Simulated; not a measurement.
# Nb2O6Sr2, PBE +U: a self-consistent calculation at fixed positions

Program: an electronic-structure code (development build), plane waves with its own PAW datasets. The cell is a known structure type with other elements put in, at an estimated volume. It was generated, and needn't be a real material.

## Input

Lengths are in Å, energies in eV and positions fractional. Keys for the starting density, mixing and convergence are left out.

```yaml
crystal:
  lattice:
    - [0.0, 4.05899689, 4.05899689]
    - [4.05899689, 0.0, 4.05899689]
    - [4.05899689, 4.05899689, 0.0]
  atoms:
    - { symbol: Nb, position: [0.0, 0.0, 0.0], spin: 1.0 }
    - { symbol: Nb, position: [0.5, 0.5, 0.5], spin: -1.0 }
    - { symbol: O, position: [0.75, 0.25, 0.25] }
    - { symbol: O, position: [0.25, 0.75, 0.75] }
    - { symbol: O, position: [0.25, 0.75, 0.25] }
    - { symbol: O, position: [0.75, 0.25, 0.75] }
    - { symbol: O, position: [0.25, 0.25, 0.75] }
    - { symbol: O, position: [0.75, 0.75, 0.25] }
    - { symbol: Sr, position: [0.25, 0.25, 0.25] }
    - { symbol: Sr, position: [0.75, 0.75, 0.75] }
kpoints:
  mp_grid: { grid: [4, 4, 4], shift: [0.0, 0.0, 0.0] }
magnetization:
  spin_polarized: true
scf:
  occupations: { method: fermi_dirac }
hamiltonian:
  pseudopotentials: { kind: paw }
  xc: pbe
  hubbard:
    projectors: all-electron-ortho-atomic
    sites: [{ species: Nb, l: d, u_eff: 3.13 }]
basis:
  ecutwfc: 420
```

## Result

- Free energy: -19604.0653 eV per cell, -1960.4065 eV per atom (its zero depends on the PAW datasets)
- Energy extrapolated to zero smearing: -19604.0331 eV per cell
- Valence electrons: 82
- k-points at the start of the run: 8
- Spin: collinear
- Total spin moment of the cell: about -1.8 μB

Electrons near each atom are the smooth valence density's integral over a sphere (radii in Å: Nb 1.40, O 0.95, Sr 1.40). The spheres may overlap, only waves up to 11 Å⁻¹ are summed, and the values aren't ionic charges. The spin moments are the program's own, from other spheres that don't overlap.

| Atom | Electrons | Spin moment, μB |
|---|---|---|
| Nb 1 | 11.92 | -0.45 |
| Nb 2 | 11.92 | -0.45 |
| O 3 | 5.76 | 0.03 |
| O 4 | 5.76 | 0.03 |
| O 5 | 5.76 | 0.03 |
| O 6 | 5.76 | 0.03 |
| O 7 | 5.76 | 0.03 |
| O 8 | 5.76 | 0.03 |
| Sr 9 | 8.00 | -0.01 |
| Sr 10 | 8.00 | -0.01 |

Long-wave Fourier components of the smooth valence density, as its integral over the cell times exp(-iG·r), in electrons:

| h k l | d, Å | Re | Im |
|---|---|---|---|
| 0 1 1 | 4.059 | 15.4 | 0.00 |
| 1 0 1 | 4.059 | 15.4 | 0.00 |
| 1 1 0 | 4.059 | 15.4 | 0.00 |
| 0 1 -1 | 2.870 | 12.7 | 0.00 |
| 1 0 -1 | 2.870 | 12.7 | 0.00 |
| 1 1 2 | 2.870 | 12.7 | 0.00 |
| 1 2 1 | 2.870 | 12.7 | 0.00 |
| 1 -1 0 | 2.870 | 12.7 | 0.00 |
| 2 1 1 | 2.870 | 12.7 | 0.00 |
| 0 0 2 | 2.344 | -18.8 | 0.00 |
| 0 2 0 | 2.344 | -18.8 | 0.00 |
| 2 0 0 | 2.344 | -18.8 | 0.00 |
| 2 2 2 | 2.344 | -18.8 | 0.00 |
| 0 2 2 | 2.030 | 31.0 | 0.00 |

This state isn't known to be the ground state.
